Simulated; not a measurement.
# HoMoAg2, PBE: a self-consistent calculation at fixed positions

Program: an electronic-structure code (development build), plane waves with its own PAW datasets. The cell is a known structure type with other elements put in, then strained and with its atoms displaced. It was generated, and needn't be a real material.

## Input

Lengths are in Å, energies in eV and positions fractional. Keys for the starting density, mixing and convergence are left out.

```yaml
crystal:
  lattice:
    - [0.052129, 3.2384, 3.203387]
    - [3.255397, 0.009544, 3.245972]
    - [3.256962, 3.28255, 0.00798]
  atoms:
    - { symbol: Ho, position: [0.004585, 0.999416, 0.0083] }
    - { symbol: Mo, position: [0.486386, 0.45985, 0.522326] }
    - { symbol: Ag, position: [0.264407, 0.236585, 0.24898] }
    - { symbol: Ag, position: [0.77282, 0.737408, 0.736866] }
kpoints:
  mp_grid: { grid: [5, 5, 5], shift: [0.5, 0.5, 0.5] }
magnetization:
  spin_polarized: false
scf:
  occupations: { method: fermi_dirac }
  lower_state_search: "off"
hamiltonian:
  pseudopotentials: { kind: paw }
  xc: pbe
basis:
  ecutwfc: 420
```

## Result

- Free energy: -31451.3620 eV per cell, -7862.8405 eV per atom (its zero depends on the PAW datasets)
- Energy extrapolated to zero smearing: -31451.0123 eV per cell
- Valence electrons: 73
- k-points at the start of the run: 63
- Spin: not polarised

Electrons near each atom are the smooth valence density's integral over a sphere (radii in Å: Ho 1.40, Mo 1.40, Ag 1.40). The spheres may overlap, only waves up to 11 Å⁻¹ are summed, and the values aren't ionic charges.

| Atom | Electrons |
|---|---|
| Ho 1 | 19.27 |
| Mo 2 | 12.65 |
| Ag 3 | 18.43 |
| Ag 4 | 18.44 |

Long-wave Fourier components of the smooth valence density, as its integral over the cell times exp(-iG·r), in electrons:

| h k l | d, Å | Re | Im |
|---|---|---|---|
| 1 1 1 | 3.763 | 6.53 | -3.07 |
| 0 0 1 | 3.750 | 5.10 | 0.47 |
| 0 1 0 | 3.748 | 6.50 | -2.31 |
| 1 0 0 | 3.683 | 6.88 | -1.34 |
| 1 0 1 | 3.255 | -3.94 | 0.32 |
| 0 1 1 | 3.229 | -3.79 | -3.11 |
| 1 1 0 | 3.220 | -4.42 | 3.35 |
| 1 1 2 | 2.312 | 36.2 | -0.03 |
| 0 1 -1 | 2.302 | 35.7 | 3.44 |
| 1 2 1 | 2.299 | 35.4 | 3.37 |
| 2 1 1 | 2.277 | 35.3 | -1.74 |
| 1 -1 0 | 2.274 | 35.2 | -5.10 |
| 1 0 -1 | 2.263 | 35.0 | -1.67 |
| 1 0 2 | 1.972 | 5.76 | -0.41 |

This state isn't known to be the ground state.
